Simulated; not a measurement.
# Au4Pb2P4, a composed functional: a self-consistent calculation at fixed positions

Program: an electronic-structure code (development build), plane waves with its own PAW datasets. The cell is strained, with displaced atoms. It was generated, and needn't be a real material.

## Input

Lengths are in Å, energies in eV and positions fractional. Keys for the starting density, mixing and convergence are left out.

```yaml
crystal:
  lattice:
    - [3.276686, 0.00024, -0.009649]
    - [1.63792, -5.721589, -0.006277]
    - [0.033448, -0.002865, -11.069525]
  atoms:
    - { symbol: Au, position: [0.239555, 0.539815, 0.760913] }
    - { symbol: Au, position: [0.76128, 0.450138, 0.256118] }
    - { symbol: Au, position: [0.023074, 0.026344, 0.000339] }
    - { symbol: Au, position: [0.024088, 0.001871, 0.507435] }
    - { symbol: Pb, position: [0.518485, 0.049385, 0.762885] }
    - { symbol: Pb, position: [0.559187, 0.922085, 0.246818] }
    - { symbol: P, position: [0.113212, 0.649099, 0.946984] }
    - { symbol: P, position: [0.811646, 0.389659, 0.464585] }
    - { symbol: P, position: [0.813542, 0.37038, 0.018966] }
    - { symbol: P, position: [0.139445, 0.610296, 0.558195] }
kpoints:
  mp_grid: { grid: [6, 3, 2], shift: [0.5, 0.5, 0.0] }
magnetization:
  spin_polarized: false
scf:
  occupations: { method: methfessel_paxton, width: 0.0358 }
  lower_state_search: "off"
hamiltonian:
  pseudopotentials: { kind: paw }
  xc: { exchange: { rpw86: 0.83, rpbe: 0.17 }, correlation: pbesol }
basis:
  ecutwfc: 420
```

## Result

- Free energy: -80000.6907 eV per cell, -8000.0691 eV per atom (its zero depends on the PAW datasets)
- Energy extrapolated to zero smearing: -80000.6909 eV per cell
- Valence electrons: 124
- k-points at the start of the run: 18
- Spin: not polarised

Electrons near each atom are the smooth valence density's integral over a sphere (radii in Å: Au 1.40, Pb 1.40, P 1.39). The spheres may overlap, only waves up to 11 Å⁻¹ are summed, and the values aren't ionic charges.

| Atom | Electrons |
|---|---|
| Au 1 | 18.20 |
| Au 2 | 17.90 |
| Au 3 | 18.38 |
| Au 4 | 18.02 |
| Pb 5 | 12.01 |
| Pb 6 | 11.99 |
| P 7 | 5.15 |
| P 8 | 4.99 |
| P 9 | 5.40 |
| P 10 | 5.00 |

Long-wave Fourier components of the smooth valence density, as its integral over the cell times exp(-iG·r), in electrons:

| h k l | d, Å | Re | Im |
|---|---|---|---|
| 0 0 1 | 11.069 | 2.03 | 2.32 |
| 0 1 0 | 5.722 | 11.4 | -1.74 |
| 0 0 2 | 5.535 | -9.83 | 3.78 |
| 0 1 1 | 5.084 | -1.78 | -1.46 |
| 0 1 -1 | 5.082 | 3.93 | -2.36 |
| 0 1 2 | 3.979 | 32.0 | -6.97 |
| 0 1 -2 | 3.977 | 31.0 | -0.46 |
| 0 0 3 | 3.690 | -3.21 | 4.16 |
| 1 0 0 | 3.150 | 14.9 | 0.95 |
| 1 1 0 | 3.150 | 15.4 | -2.96 |
| 0 1 3 | 3.102 | -4.00 | -2.20 |
| 0 1 -3 | 3.100 | 1.58 | -3.05 |
| 1 1 1 | 3.034 | -29.5 | 0.16 |
| 1 0 1 | 3.034 | 26.4 | -0.19 |

This state isn't known to be the ground state.
